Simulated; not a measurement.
# Zn2C2O6, r2SCAN: a self-consistent calculation at fixed positions

Program: an electronic-structure code (development build), plane waves with its own PAW datasets. The cell matches entry 9000099 of the Crystallography Open Database, at 0.979 times its volume per atom.

## Input

Lengths are in Å, energies in eV and positions fractional. Keys for the starting density, mixing and convergence are left out.

```yaml
crystal:
  lattice:
    - [4.620344, 0.0, 0.0]
    - [-2.310172, 4.001342, 0.0]
    - [-2.310172, 1.333781, 4.973394]
  atoms:
    - { symbol: Zn, position: [0.0, 0.0, 0.0] }
    - { symbol: Zn, position: [0.5, 0.5, 0.5] }
    - { symbol: C, position: [0.25, 0.75, 0.75] }
    - { symbol: C, position: [0.75, 0.25, 0.25] }
    - { symbol: O, position: [0.5264, 0.75, 0.75] }
    - { symbol: O, position: [0.25, 0.0264, 0.75] }
    - { symbol: O, position: [0.9736, 0.4736, 0.75] }
    - { symbol: O, position: [0.4736, 0.25, 0.25] }
    - { symbol: O, position: [0.75, 0.9736, 0.25] }
    - { symbol: O, position: [0.0264, 0.5264, 0.25] }
kpoints:
  mp_grid: { grid: [5, 5, 4], shift: [0.0, 0.0, 0.5] }
magnetization:
  spin_polarized: false
scf:
  occupations: { method: fermi_dirac }
  lower_state_search: "off"
hamiltonian:
  pseudopotentials: { kind: paw }
  xc: r2scan
basis:
  ecutwfc: 500
```

## Result

- Free energy: -10566.2951 eV per cell, -1056.6295 eV per atom (its zero depends on the PAW datasets)
- Energy extrapolated to zero smearing: -10566.2951 eV per cell
- Valence electrons: 68
- k-points at the start of the run: 30
- Spin: not polarised

Electrons near each atom are the smooth valence density's integral over a sphere (radii in Å: Zn 1.40, C 1.06, O 0.95). The spheres may overlap, only waves up to 11 Å⁻¹ are summed, and the values aren't ionic charges.

| Atom | Electrons |
|---|---|
| Zn 1 | 11.40 |
| Zn 2 | 11.40 |
| C 3 | 6.05 |
| C 4 | 6.05 |
| O 5 | 6.04 |
| O 6 | 6.04 |
| O 7 | 6.04 |
| O 8 | 6.04 |
| O 9 | 6.04 |
| O 10 | 6.04 |

Long-wave Fourier components of the smooth valence density, as its integral over the cell times exp(-iG·r), in electrons:

| h k l | d, Å | Re | Im |
|---|---|---|---|
| 0 1 1 | 3.526 | 6.94 | 0.00 |
| 1 0 -1 | 3.526 | 6.94 | 0.00 |
| 1 -1 0 | 3.526 | 6.94 | 0.00 |
| 0 1 -1 | 2.728 | 25.1 | 0.00 |
| 1 0 1 | 2.728 | 25.1 | 0.00 |
| 1 -1 -2 | 2.728 | 25.1 | 0.00 |
| 0 0 2 | 2.487 | -11.5 | 0.00 |
| 1 1 0 | 2.310 | 7.91 | 0.00 |
| 1 -2 -1 | 2.310 | 7.91 | 0.00 |
| 2 -1 -1 | 2.310 | 7.91 | 0.00 |
| 1 1 1 | 2.095 | 14.9 | 0.00 |
| 1 1 -1 | 2.095 | -14.9 | 0.00 |
| 1 -2 0 | 2.095 | 14.9 | 0.00 |
| 1 -2 -2 | 2.095 | -14.9 | 0.00 |

This state isn't known to be the ground state.
